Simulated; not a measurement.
# GdCa7F16, PBE +U: a self-consistent calculation at fixed positions

Program: an electronic-structure code (development build), plane waves with its own PAW datasets. The cell is a crystal's, with a point defect. It was generated, and needn't be a real material.

## Input

Lengths are in Å, energies in eV and positions fractional. Keys for the starting density, mixing and convergence are left out.

```yaml
crystal:
  lattice:
    - [0.0, 5.50125615, 5.50125615]
    - [5.50125615, 0.0, 5.50125615]
    - [5.50125615, 5.50125615, 0.0]
  atoms:
    - { symbol: Gd, position: [0.0, 0.0, 0.0], spin: 7.0 }
    - { symbol: Ca, position: [0.0, 0.0, 0.5] }
    - { symbol: Ca, position: [0.0, 0.5, 0.0] }
    - { symbol: Ca, position: [0.0, 0.5, 0.5] }
    - { symbol: Ca, position: [0.5, 0.0, 0.0] }
    - { symbol: Ca, position: [0.5, 0.0, 0.5] }
    - { symbol: Ca, position: [0.5, 0.5, 0.0] }
    - { symbol: Ca, position: [0.5, 0.5, 0.5] }
    - { symbol: F, position: [0.125, 0.125, 0.125] }
    - { symbol: F, position: [0.125, 0.125, 0.625] }
    - { symbol: F, position: [0.125, 0.625, 0.125] }
    - { symbol: F, position: [0.125, 0.625, 0.625] }
    - { symbol: F, position: [0.625, 0.125, 0.125] }
    - { symbol: F, position: [0.625, 0.125, 0.625] }
    - { symbol: F, position: [0.625, 0.625, 0.125] }
    - { symbol: F, position: [0.625, 0.625, 0.625] }
    - { symbol: F, position: [0.375, 0.375, 0.375] }
    - { symbol: F, position: [0.375, 0.375, 0.875] }
    - { symbol: F, position: [0.375, 0.875, 0.375] }
    - { symbol: F, position: [0.375, 0.875, 0.875] }
    - { symbol: F, position: [0.875, 0.375, 0.375] }
    - { symbol: F, position: [0.875, 0.375, 0.875] }
    - { symbol: F, position: [0.875, 0.875, 0.375] }
    - { symbol: F, position: [0.875, 0.875, 0.875] }
kpoints:
  mp_grid: { grid: [3, 3, 3], shift: [0.0, 0.0, 0.0] }
magnetization:
  spin_polarized: true
scf:
  occupations: { method: fermi_dirac, width: 0.0149 }
hamiltonian:
  pseudopotentials: { kind: paw }
  xc: pbe
  hubbard:
    projectors: all-electron-ortho-atomic
    sites: [{ species: Gd, l: f, u_eff: 3.05 }]
basis:
  ecutwfc: 420
total_charge: 1
```

## Result

- Free energy: -35042.1483 eV per cell, -1460.0895 eV per atom (its zero depends on the PAW datasets)
- Energy extrapolated to zero smearing: -35042.1483 eV per cell
- Valence electrons: 199
- k-points at the start of the run: 4
- Spin: collinear
- Total spin moment of the cell: about 7.0 μB

Electrons near each atom are the smooth valence density's integral over a sphere (radii in Å: Gd 1.40, Ca 1.40, F 0.96). The spheres may overlap, only waves up to 11 Å⁻¹ are summed, and the values aren't ionic charges. The spin moments are the program's own, from other spheres that don't overlap.

| Atom | Electrons | Spin moment, μB |
|---|---|---|
| Gd 1 | 15.54 | 6.87 |
| Ca 2 | 8.47 | 0.00 |
| Ca 3 | 8.47 | 0.00 |
| Ca 4 | 8.47 | 0.00 |
| Ca 5 | 8.47 | 0.00 |
| Ca 6 | 8.47 | 0.00 |
| Ca 7 | 8.47 | 0.00 |
| Ca 8 | 8.47 | 0.00 |
| F 9 | 6.73 | 0.00 |
| F 10 | 6.73 | 0.00 |
| F 11 | 6.73 | 0.00 |
| F 12 | 6.73 | 0.00 |
| F 13 | 6.73 | 0.00 |
| F 14 | 6.73 | 0.00 |
| F 15 | 6.73 | 0.00 |
| F 16 | 6.73 | 0.00 |
| F 17 | 6.73 | 0.00 |
| F 18 | 6.73 | 0.00 |
| F 19 | 6.73 | 0.00 |
| F 20 | 6.73 | 0.00 |
| F 21 | 6.73 | 0.00 |
| F 22 | 6.73 | 0.00 |
| F 23 | 6.73 | 0.00 |
| F 24 | 6.73 | 0.00 |

Eigenvalues of the Hubbard occupation matrices (spin up; spin down):

- Gd 1 4f: 1.00 1.00 1.00 1.00 1.00 1.00 1.00; 0.01 0.01 0.01 0.01 0.01 0.01 0.02

Long-wave Fourier components of the smooth valence density, as its integral over the cell times exp(-iG·r), in electrons:

| h k l | d, Å | Re | Im |
|---|---|---|---|
| 0 0 1 | 6.352 | 6.75 | 0.00 |
| 0 1 0 | 6.352 | 6.75 | 0.00 |
| 1 0 0 | 6.352 | 6.75 | 0.00 |
| 1 1 1 | 6.352 | 6.75 | 0.00 |
| 0 1 1 | 5.501 | 6.60 | 0.00 |
| 1 0 1 | 5.501 | 6.60 | 0.00 |
| 1 1 0 | 5.501 | 6.60 | 0.00 |
| 1 2 1 | 3.890 | 5.68 | 0.00 |
| 2 1 1 | 3.890 | 5.68 | 0.00 |
| 0 1 -1 | 3.890 | 5.68 | 0.00 |
| 1 0 -1 | 3.890 | 5.68 | 0.00 |
| 1 1 2 | 3.890 | 5.68 | 0.00 |
| 1 -1 0 | 3.890 | 5.68 | 0.00 |
| 0 1 2 | 3.317 | 5.21 | 0.00 |

This state isn't known to be the ground state.
